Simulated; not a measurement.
# F6Pd2, r2SCAN: a self-consistent calculation at fixed positions

Program: an electronic-structure code (development build), plane waves with its own PAW datasets. The cell is a known structure type with other elements put in, then strained and with its atoms displaced. It was generated, and needn't be a real material.

## Input

Lengths are in Å, energies in eV and positions fractional. Keys for the starting density, mixing and convergence are left out.

```yaml
crystal:
  lattice:
    - [2.524951, 4.402104, -0.016117]
    - [-2.542287, 4.412113, -0.02738]
    - [0.015941, -2.960731, 4.56439]
  atoms:
    - { symbol: F, position: [0.230317, 0.650561, 0.822403] }
    - { symbol: F, position: [0.907219, 0.280732, 0.787144] }
    - { symbol: F, position: [0.64065, 0.92322, 0.792145] }
    - { symbol: F, position: [0.779937, 0.34829, 0.231129] }
    - { symbol: F, position: [0.061737, 0.744123, 0.199643] }
    - { symbol: F, position: [0.345359, 0.129346, 0.227929] }
    - { symbol: Pd, position: [0.465915, 0.511026, 0.492907] }
    - { symbol: Pd, position: [0.963315, 0.018154, 0.963483] }
kpoints:
  mp_grid: { grid: [4, 4, 4], shift: [0.0, 0.5, 0.5] }
magnetization:
  spin_polarized: false
scf:
  occupations: { method: gaussian, width: 0.0111 }
  lower_state_search: "off"
hamiltonian:
  pseudopotentials: { kind: paw }
  xc: r2scan
basis:
  ecutwfc: 500
```

## Result

- Free energy: -18820.4292 eV per cell, -2352.5537 eV per atom (its zero depends on the PAW datasets)
- Energy extrapolated to zero smearing: -18820.4290 eV per cell
- Valence electrons: 78
- k-points at the start of the run: 32
- Spin: not polarised

Electrons near each atom are the smooth valence density's integral over a sphere (radii in Å: F 0.96, Pd 1.40). The spheres may overlap, only waves up to 11 Å⁻¹ are summed, and the values aren't ionic charges.

| Atom | Electrons |
|---|---|
| F 1 | 6.84 |
| F 2 | 6.75 |
| F 3 | 6.94 |
| F 4 | 6.80 |
| F 5 | 6.68 |
| F 6 | 6.75 |
| Pd 7 | 16.98 |
| Pd 8 | 19.55 |

Long-wave Fourier components of the smooth valence density, as the integral over the cell of the density times exp(-iG·r), in electrons:

| h k l | d, Å | Re | Im |
|---|---|---|---|
| 0 0 1 | 4.550 | 8.94 | 1.86 |
| 1 1 -1 | 4.206 | 1.61 | -1.29 |
| 0 1 0 | 4.177 | 0.85 | -2.15 |
| 1 0 0 | 4.174 | 5.20 | 0.83 |
| 0 1 -1 | 3.713 | 29.6 | -4.07 |
| 1 0 -1 | 3.691 | 31.1 | 2.07 |
| 1 1 0 | 3.686 | 27.2 | 4.61 |
| 1 1 -2 | 2.711 | 20.2 | -3.04 |
| 1 0 1 | 2.692 | 18.1 | 5.20 |
| 0 1 1 | 2.685 | 16.4 | 3.18 |
| 1 2 -1 | 2.546 | 8.45 | -0.39 |
| 2 1 -1 | 2.537 | 3.45 | 3.67 |
| 1 -1 0 | 2.534 | 4.62 | 5.49 |
| 0 1 -2 | 2.329 | -1.87 | 0.17 |

This state isn't known to be the ground state.
